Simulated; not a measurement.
# H8Th4, a composed functional: a self-consistent calculation at fixed positions

Program: an electronic-structure code (development build), plane waves with its own PAW datasets. The cell is a known structure type with other elements put in, at an estimated volume. It was generated, and needn't be a real material.

## Input

Lengths are in Å, energies in eV and positions fractional. Keys for the starting density, mixing and convergence are left out.

```yaml
crystal:
  lattice:
    - [6.197197, 0.0, 0.0]
    - [0.0, 3.684144, 0.0]
    - [0.0, 0.0, 7.428718]
  atoms:
    - { symbol: H, position: [0.1393, 0.25, 0.4265] }
    - { symbol: H, position: [0.3607, 0.75, 0.9265] }
    - { symbol: H, position: [0.6393, 0.25, 0.0735] }
    - { symbol: H, position: [0.8607, 0.75, 0.5735] }
    - { symbol: Th, position: [0.2366, 0.25, 0.1215] }
    - { symbol: Th, position: [0.2634, 0.75, 0.6215] }
    - { symbol: Th, position: [0.7366, 0.25, 0.3785] }
    - { symbol: Th, position: [0.7634, 0.75, 0.8785] }
    - { symbol: H, position: [0.029, 0.25, 0.8387] }
    - { symbol: H, position: [0.471, 0.75, 0.3387] }
    - { symbol: H, position: [0.529, 0.25, 0.6613] }
    - { symbol: H, position: [0.971, 0.75, 0.1613] }
kpoints:
  mp_grid: { grid: [3, 5, 3], shift: [0.0, 0.5, 0.5] }
magnetization:
  spin_polarized: false
scf:
  occupations: { method: fermi_dirac, width: 0.07 }
  lower_state_search: "off"
hamiltonian:
  pseudopotentials: { kind: paw }
  xc:
    exchange: { pbe: { weight: 1.0, kappa: 0.872, mu: 0.272 } }
    correlation: pbe
basis:
  ecutwfc: 420
```

## Result

- Free energy: -53489.3725 eV per cell, -4457.4477 eV per atom (its zero depends on the PAW datasets)
- Energy extrapolated to zero smearing: -53489.3308 eV per cell
- Valence electrons: 56
- k-points at the start of the run: 12
- Spin: not polarised

Electrons near each atom are the smooth valence density's integral over a sphere (radii in Å: H 0.66, Th 1.40). The spheres may overlap, only waves up to 11 Å⁻¹ are summed, and the values aren't ionic charges.

| Atom | Electrons |
|---|---|
| H 1 | 0.68 |
| H 2 | 0.68 |
| H 3 | 0.68 |
| H 4 | 0.68 |
| Th 5 | 8.53 |
| Th 6 | 8.53 |
| Th 7 | 8.53 |
| Th 8 | 8.53 |
| H 9 | 0.64 |
| H 10 | 0.64 |
| H 11 | 0.64 |
| H 12 | 0.64 |

Long-wave Fourier components of the smooth valence density, as the integral over the cell of the density times exp(-iG·r), in electrons:

| h k l | d, Å | Re | Im |
|---|---|---|---|
| 1 0 1 | 4.759 | 1.68 | 0.00 |
| 1 0 -1 | 4.759 | 1.68 | 0.00 |
| 0 0 2 | 3.714 | 1.69 | 0.00 |
| 0 1 1 | 3.301 | -11.3 | 0.00 |
| 0 1 -1 | 3.301 | 11.3 | 0.00 |
| 1 0 2 | 3.186 | -14.6 | 0.00 |
| 1 0 -2 | 3.186 | 14.6 | 0.00 |
| 2 0 0 | 3.099 | -13.6 | 0.00 |
| 1 1 1 | 2.913 | -8.45 | 0.00 |
| 1 1 -1 | 2.913 | -8.45 | 0.00 |
| 1 -1 1 | 2.913 | 8.45 | 0.00 |
| 1 -1 -1 | 2.913 | 8.45 | 0.00 |
| 2 0 1 | 2.860 | -2.05 | 0.00 |
| 2 0 -1 | 2.860 | 2.05 | 0.00 |

This state isn't known to be the ground state.
